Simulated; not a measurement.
# PrMn2Si2, PBE: a self-consistent calculation at fixed positions

Program: an electronic-structure code (development build), plane waves with its own PAW datasets. The cell is strained, with displaced atoms. It was generated, and needn't be a real material.

## Input

Lengths are in Å, energies in eV and positions fractional. Keys for the starting density, mixing and convergence are left out.

```yaml
crystal:
  lattice:
    - [0.001386, 3.99801, 0.002184]
    - [4.001049, 0.001386, 0.000253]
    - [2.000886, 1.996832, -5.249015]
  atoms:
    - { symbol: Pr, position: [0.969981, 0.988718, 0.999576] }
    - { symbol: Mn, position: [0.753429, 0.19629, 0.530395] }
    - { symbol: Mn, position: [0.250331, 0.781426, 0.482352] }
    - { symbol: Si, position: [0.369346, 0.390408, 0.189251] }
    - { symbol: Si, position: [0.606189, 0.572629, 0.757249] }
kpoints:
  mp_grid: { grid: [5, 5, 4], shift: [0.5, 0.0, 0.0] }
magnetization:
  spin_polarized: false
scf:
  occupations: { method: fermi_dirac }
  lower_state_search: "off"
hamiltonian:
  pseudopotentials: { kind: paw }
  xc: pbe
basis:
  ecutwfc: 420
```

## Result

- Free energy: -16004.8699 eV per cell, -3200.9740 eV per atom (its zero depends on the PAW datasets)
- Energy extrapolated to zero smearing: -16004.6045 eV per cell
- Valence electrons: 51
- k-points at the start of the run: 51
- Spin: not polarised

Electrons near each atom are the smooth valence density's integral over a sphere (radii in Å: Pr 1.40, Mn 1.40, Si 1.40). The spheres may overlap, only waves up to 11 Å⁻¹ are summed, and the values aren't ionic charges.

| Atom | Electrons |
|---|---|
| Pr 1 | 10.48 |
| Mn 2 | 14.64 |
| Mn 3 | 14.57 |
| Si 4 | 3.63 |
| Si 5 | 3.84 |

Long-wave Fourier components of the smooth valence density, as its integral over the cell times exp(-iG·r), in electrons:

| h k l | d, Å | Re | Im |
|---|---|---|---|
| 0 0 1 | 5.250 | -15.3 | 1.28 |
| 0 1 0 | 3.739 | 10.5 | 0.58 |
| 0 1 1 | 3.739 | 2.15 | -0.27 |
| 1 0 0 | 3.738 | 4.78 | 1.19 |
| 1 0 1 | 3.735 | 0.56 | 0.87 |
| 1 1 1 | 2.829 | -13.3 | 1.65 |
| 1 -1 0 | 2.827 | -12.4 | 2.10 |
| 1 0 -1 | 2.635 | 7.81 | 0.84 |
| 0 1 -1 | 2.635 | -2.80 | -0.57 |
| 0 1 2 | 2.634 | 4.48 | 0.70 |
| 1 0 2 | 2.632 | 10.7 | 0.55 |
| 0 0 2 | 2.625 | 21.2 | -1.91 |
| 1 1 0 | 2.491 | 21.7 | 2.09 |
| 1 -1 -1 | 2.490 | 22.1 | -0.30 |

This state isn't known to be the ground state.
